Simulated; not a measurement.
# YRh2Si2, a composed functional: a self-consistent calculation at fixed positions

Program: an electronic-structure code (development build), plane waves with its own PAW datasets. The cell is a known structure type with other elements put in, at an estimated volume. It was generated, and needn't be a real material.

## Input

Lengths are in Å, energies in eV and positions fractional. Keys for the starting density, mixing and convergence are left out.

```yaml
crystal:
  lattice:
    - [0.0, 4.123407, 0.0]
    - [4.123407, 0.0, 0.0]
    - [2.061704, 2.061704, -4.9191]
  atoms:
    - { symbol: "Y", position: [0.0, 0.0, 0.0] }
    - { symbol: Rh, position: [0.75, 0.25, 0.5] }
    - { symbol: Rh, position: [0.25, 0.75, 0.5] }
    - { symbol: Si, position: [0.375, 0.375, 0.25] }
    - { symbol: Si, position: [0.625, 0.625, 0.75] }
kpoints:
  mp_grid: { grid: [5, 5, 4], shift: [0.0, 0.0, 0.0] }
magnetization:
  spin_polarized: false
scf:
  occupations: { method: gaussian, width: 0.0867 }
  lower_state_search: "off"
hamiltonian:
  pseudopotentials: { kind: paw }
  xc: { exchange: r2scan, correlation: pbesol }
basis:
  ecutwfc: 500
```

## Result

- Free energy: -18001.1687 eV per cell, -3600.2337 eV per atom (its zero depends on the PAW datasets)
- Energy extrapolated to zero smearing: -18001.1622 eV per cell
- Valence electrons: 53
- k-points at the start of the run: 33
- Spin: not polarised

Electrons near each atom are the smooth valence density's integral over a sphere (radii in Å: Y 1.40, Rh 1.40, Si 1.40). The spheres may overlap, only waves up to 11 Å⁻¹ are summed, and the values aren't ionic charges.

| Atom | Electrons |
|---|---|
| Y 1 | 8.79 |
| Rh 2 | 16.58 |
| Rh 3 | 16.58 |
| Si 4 | 3.87 |
| Si 5 | 3.87 |

Long-wave Fourier components of the smooth valence density, as its integral over the cell times exp(-iG·r), in electrons:

| h k l | d, Å | Re | Im |
|---|---|---|---|
| 0 0 1 | 4.919 | -20.4 | 0.00 |
| 0 1 0 | 3.803 | 4.00 | 0.00 |
| 1 0 0 | 3.803 | 4.00 | 0.00 |
| 0 1 1 | 3.803 | 4.00 | 0.00 |
| 1 0 1 | 3.803 | 4.00 | 0.00 |
| 1 1 1 | 2.916 | -14.0 | 0.00 |
| 1 -1 0 | 2.916 | -14.0 | 0.00 |
| 0 1 2 | 2.567 | 5.14 | 0.00 |
| 0 1 -1 | 2.567 | 5.13 | 0.00 |
| 1 0 2 | 2.567 | 5.14 | 0.00 |
| 1 0 -1 | 2.567 | 5.13 | 0.00 |
| 1 1 2 | 2.508 | 22.1 | 0.00 |
| 1 -1 1 | 2.508 | 22.1 | 0.00 |
| 1 -1 -1 | 2.508 | 22.1 | 0.00 |

This state isn't known to be the ground state.
